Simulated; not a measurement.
# Os2S4, a composed functional: a self-consistent calculation at fixed positions

Program: an electronic-structure code (development build), plane waves with its own PAW datasets. The cell is a known structure type with other elements put in, at an estimated volume. It was generated, and needn't be a real material.

## Input

Lengths are in Å, energies in eV and positions fractional. Keys for the starting density, mixing and convergence are left out.

```yaml
crystal:
  lattice:
    - [6.046192, 0.0, 0.0]
    - [0.0, 3.70723, 0.0]
    - [0.0, 0.0, 5.261375]
  atoms:
    - { symbol: Os, position: [0.0, 0.0, 0.1535] }
    - { symbol: Os, position: [0.5, 0.5, 0.8465] }
    - { symbol: S, position: [0.808, 0.0, 0.632] }
    - { symbol: S, position: [0.192, 0.0, 0.632] }
    - { symbol: S, position: [0.308, 0.5, 0.368] }
    - { symbol: S, position: [0.692, 0.5, 0.368] }
kpoints:
  mp_grid: { grid: [2, 3, 2], shift: [0, 0, 0] }
magnetization:
  spin_polarized: false
scf:
  occupations: { method: fermi_dirac }
hamiltonian:
  pseudopotentials: { kind: paw }
  xc:
    exchange: pbe
    correlation: pbe
    exx: { coeff: 0.175, omega: 0.263 }
basis:
  ecutwfc: 420
```

## Result

The hybrid ran on the mesh above. Its free energy and density were then corrected to a 3×5×4 mesh, by adding the change that a PBE run showed between the two meshes.

- Free energy: -26367.3489 eV per cell, -4394.5582 eV per atom (its zero depends on the PAW datasets)
- Valence electrons: 56
- k-points at the start of the run: 8
- Spin: not polarised

Electrons near each atom are the smooth valence density's integral over a sphere (radii in Å: Os 1.40, S 1.32). The spheres may overlap, only waves up to 11 Å⁻¹ are summed, and the values aren't ionic charges.

| Atom | Electrons |
|---|---|
| Os 1 | 14.28 |
| Os 2 | 14.28 |
| S 3 | 5.24 |
| S 4 | 5.24 |
| S 5 | 5.24 |
| S 6 | 5.24 |

Long-wave Fourier components of the smooth valence density, as the integral over the cell of the density times exp(-iG·r), in electrons:

| h k l | d, Å | Re | Im |
|---|---|---|---|
| 0 0 1 | 5.261 | 2.86 | 0.00 |
| 1 0 1 | 3.969 | 0.00 | -14.8 |
| 1 0 -1 | 3.969 | 0.00 | 14.8 |
| 1 1 0 | 3.160 | 22.8 | 0.00 |
| 1 -1 0 | 3.160 | 22.8 | 0.00 |
| 0 1 1 | 3.030 | 0.00 | -7.54 |
| 0 1 -1 | 3.030 | 0.00 | 7.54 |
| 2 0 0 | 3.023 | 10.6 | 0.00 |
| 1 1 1 | 2.709 | 7.13 | 0.00 |
| 1 1 -1 | 2.709 | 7.13 | 0.00 |
| 1 -1 1 | 2.709 | 7.13 | 0.00 |
| 1 -1 -1 | 2.709 | 7.13 | 0.00 |
| 0 0 2 | 2.631 | -6.29 | 0.00 |
| 2 0 1 | 2.621 | 12.7 | 0.00 |

This state isn't known to be the ground state.
